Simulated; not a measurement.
# Au8Ba4P16, a composed functional: a self-consistent calculation at fixed positions

Program: an electronic-structure code (development build), plane waves with its own PAW datasets. The cell is a slab in vacuum. It was generated, and needn't be a real material.

## Input

Lengths are in Å, energies in eV and positions fractional. Keys for the starting density, mixing and convergence are left out.

```yaml
crystal:
  lattice:
    - [6.480083, 0.0, 0.0]
    - [-3.238543, 10.819511, 0.0]
    - [0.0, 0.0, 18.268367]
  atoms:
    - { symbol: Au, position: [0.876561, 0.586503, 0.216207] }
    - { symbol: Au, position: [0.341485, 0.593095, 0.453653] }
    - { symbol: Au, position: [0.52009, 0.919067, 0.219739] }
    - { symbol: Au, position: [0.03039, 0.935476, 0.452426] }
    - { symbol: Au, position: [0.5333, 0.439921, 0.074038] }
    - { symbol: Au, position: [0.045222, 0.438454, 0.327899] }
    - { symbol: Au, position: [0.884682, 0.098669, 0.091686] }
    - { symbol: Au, position: [0.403158, 0.098385, 0.313312] }
    - { symbol: Ba, position: [0.702961, 0.260453, 0.210913] }
    - { symbol: Ba, position: [0.222839, 0.271789, 0.450209] }
    - { symbol: Ba, position: [0.674717, 0.750168, 0.099677] }
    - { symbol: Ba, position: [0.204768, 0.749438, 0.321893] }
    - { symbol: P, position: [0.041912, 0.603237, 0.038199] }
    - { symbol: P, position: [0.576509, 0.620267, 0.273938] }
    - { symbol: P, position: [0.197323, 0.609187, 0.155878] }
    - { symbol: P, position: [0.690037, 0.596399, 0.377385] }
    - { symbol: P, position: [0.204219, 0.899931, 0.157374] }
    - { symbol: P, position: [0.719145, 0.926841, 0.374025] }
    - { symbol: P, position: [0.304933, 0.890147, 0.038731] }
    - { symbol: P, position: [0.817964, 0.902992, 0.274343] }
    - { symbol: P, position: [0.824186, 0.41443, 0.033017] }
    - { symbol: P, position: [0.316405, 0.427493, 0.266541] }
    - { symbol: P, position: [0.179195, 0.364928, 0.165283] }
    - { symbol: P, position: [0.713182, 0.412554, 0.392739] }
    - { symbol: P, position: [0.198011, 0.112472, 0.15053] }
    - { symbol: P, position: [0.677972, 0.117665, 0.404532] }
    - { symbol: P, position: [0.523773, 0.084947, 0.033665] }
    - { symbol: P, position: [0.052715, 0.107872, 0.263194] }
kpoints:
  mp_grid: { grid: [3, 2, 1], shift: [0.0, 0.0, 0.0] }
magnetization:
  spin_polarized: false
scf:
  occupations: { method: fermi_dirac, width: 0.1432 }
  lower_state_search: "off"
hamiltonian:
  pseudopotentials: { kind: paw }
  xc: { exchange: b88, correlation: vwn5 }
basis:
  ecutwfc: 420
```

## Result

- Free energy: -142821.4844 eV per cell, -5100.7673 eV per atom (its zero depends on the PAW datasets)
- Energy extrapolated to zero smearing: -142821.0450 eV per cell
- Valence electrons: 272
- k-points at the start of the run: 4
- Spin: not polarised

Electrons near each atom are the smooth valence density's integral over a sphere (radii in Å: Au 1.40, Ba 1.40, P 1.39). The spheres may overlap, only waves up to 11 Å⁻¹ are summed, and the values aren't ionic charges.

| Atom | Electrons |
|---|---|
| Au 1 | 18.11 |
| Au 2 | 17.76 |
| Au 3 | 18.21 |
| Au 4 | 17.77 |
| Au 5 | 17.99 |
| Au 6 | 18.21 |
| Au 7 | 17.96 |
| Au 8 | 17.98 |
| Ba 9 | 7.42 |
| Ba 10 | 7.31 |
| Ba 11 | 7.36 |
| Ba 12 | 7.42 |
| P 13 | 4.44 |
| P 14 | 4.95 |
| P 15 | 4.57 |
| P 16 | 4.82 |
| P 17 | 4.72 |
| P 18 | 4.89 |
| P 19 | 4.47 |
| P 20 | 5.17 |
| P 21 | 4.82 |
| P 22 | 5.23 |
| P 23 | 4.56 |
| P 24 | 4.63 |
| P 25 | 4.74 |
| P 26 | 4.42 |
| P 27 | 4.30 |
| P 28 | 4.60 |

Long-wave Fourier components of the smooth valence density, as its integral over the cell times exp(-iG·r), in electrons:

| h k l | d, Å | Re | Im |
|---|---|---|---|
| 0 0 1 | 18.268 | -2.52 | -179 |
| 0 1 0 | 10.819 | -3.87 | 1.22 |
| 0 1 1 | 9.309 | -0.06 | -9.22 |
| 0 1 -1 | 9.309 | -1.26 | -10.6 |
| 0 0 2 | 9.134 | -16.5 | 0.36 |
| 0 1 2 | 6.979 | -5.97 | -5.46 |
| 0 1 -2 | 6.979 | -2.47 | 1.00 |
| 1 0 0 | 6.208 | 0.10 | -3.61 |
| 1 -1 0 | 6.207 | -6.34 | 2.68 |
| 0 0 3 | 6.090 | -1.50 | -40.4 |
| 1 0 1 | 5.878 | -9.12 | 35.0 |
| 1 0 -1 | 5.878 | -14.7 | 32.3 |
| 1 -1 1 | 5.877 | -7.77 | 9.32 |
| 1 -1 -1 | 5.877 | -5.14 | -26.0 |

This state isn't known to be the ground state.
